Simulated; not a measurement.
# NaO2Rh, PBE0: a self-consistent calculation at fixed positions

Program: an electronic-structure code (development build), plane waves with its own PAW datasets. The cell matches entry 1540092 of the Crystallography Open Database, at 0.986 times its volume per atom.

## Input

Lengths are in Å, energies in eV and positions fractional. Keys for the starting density, mixing and convergence are left out.

```yaml
crystal:
  lattice:
    - [3.082337, 0.0, 0.0]
    - [-1.541168, 2.669385, 0.0]
    - [0.0, -1.779586, 5.151158]
  atoms:
    - { symbol: Na, position: [0.0, 0.0, 0.0] }
    - { symbol: O, position: [0.234, 0.468, 0.702] }
    - { symbol: O, position: [0.766, 0.532, 0.298] }
    - { symbol: Rh, position: [0.5, 0.0, 0.5], spin: 1.0 }
kpoints:
  mp_grid: { grid: [4, 4, 2], shift: [0, 0, 0] }
magnetization:
  spin_polarized: true
scf:
  occupations: { method: methfessel_paxton, width: 0.0964 }
hamiltonian:
  pseudopotentials: { kind: paw }
  xc: pbe0
basis:
  ecutwfc: 420
```

## Result

The hybrid ran on the mesh above. Its free energy and density were then corrected to a 7×7×4 mesh, by adding the change that a PBE run showed between the two meshes.

- Free energy: -9025.5858 eV per cell, -2256.3964 eV per atom (its zero depends on the PAW datasets)
- Valence electrons: 38
- k-points at the start of the run: 14
- Spin: collinear, with every site's spin moment under 0.01 μB

Electrons near each atom are the smooth valence density's integral over a sphere (radii in Å: Na 1.40, O 0.95, Rh 1.40). The spheres may overlap, only waves up to 11 Å⁻¹ are summed, and the values aren't ionic charges.

| Atom | Electrons |
|---|---|
| Na 1 | 8.53 |
| O 2 | 5.74 |
| O 3 | 5.74 |
| Rh 4 | 16.62 |

Long-wave Fourier components of the smooth valence density, as its integral over the cell times exp(-iG·r), in electrons:

| h k l | d, Å | Re | Im |
|---|---|---|---|
| 0 0 1 | 5.151 | -9.56 | 0.00 |
| 1 0 0 | 2.630 | -2.34 | 0.00 |
| 1 -1 0 | 2.630 | -2.34 | 0.00 |
| 0 1 -1 | 2.630 | -2.34 | 0.00 |
| 0 0 2 | 2.576 | 8.75 | 0.00 |
| 0 1 0 | 2.523 | 7.48 | 0.00 |
| 1 0 -1 | 2.523 | 7.48 | 0.00 |
| 1 -1 1 | 2.523 | 7.48 | 0.00 |
| 1 0 1 | 2.196 | 19.6 | 0.00 |
| 0 1 -2 | 2.196 | 19.6 | 0.00 |
| 1 -1 -1 | 2.196 | 19.6 | 0.00 |
| 0 1 1 | 2.020 | 1.44 | 0.00 |
| 1 0 -2 | 2.020 | 1.44 | 0.00 |
| 1 -1 2 | 2.020 | 1.44 | 0.00 |

This state isn't known to be the ground state.
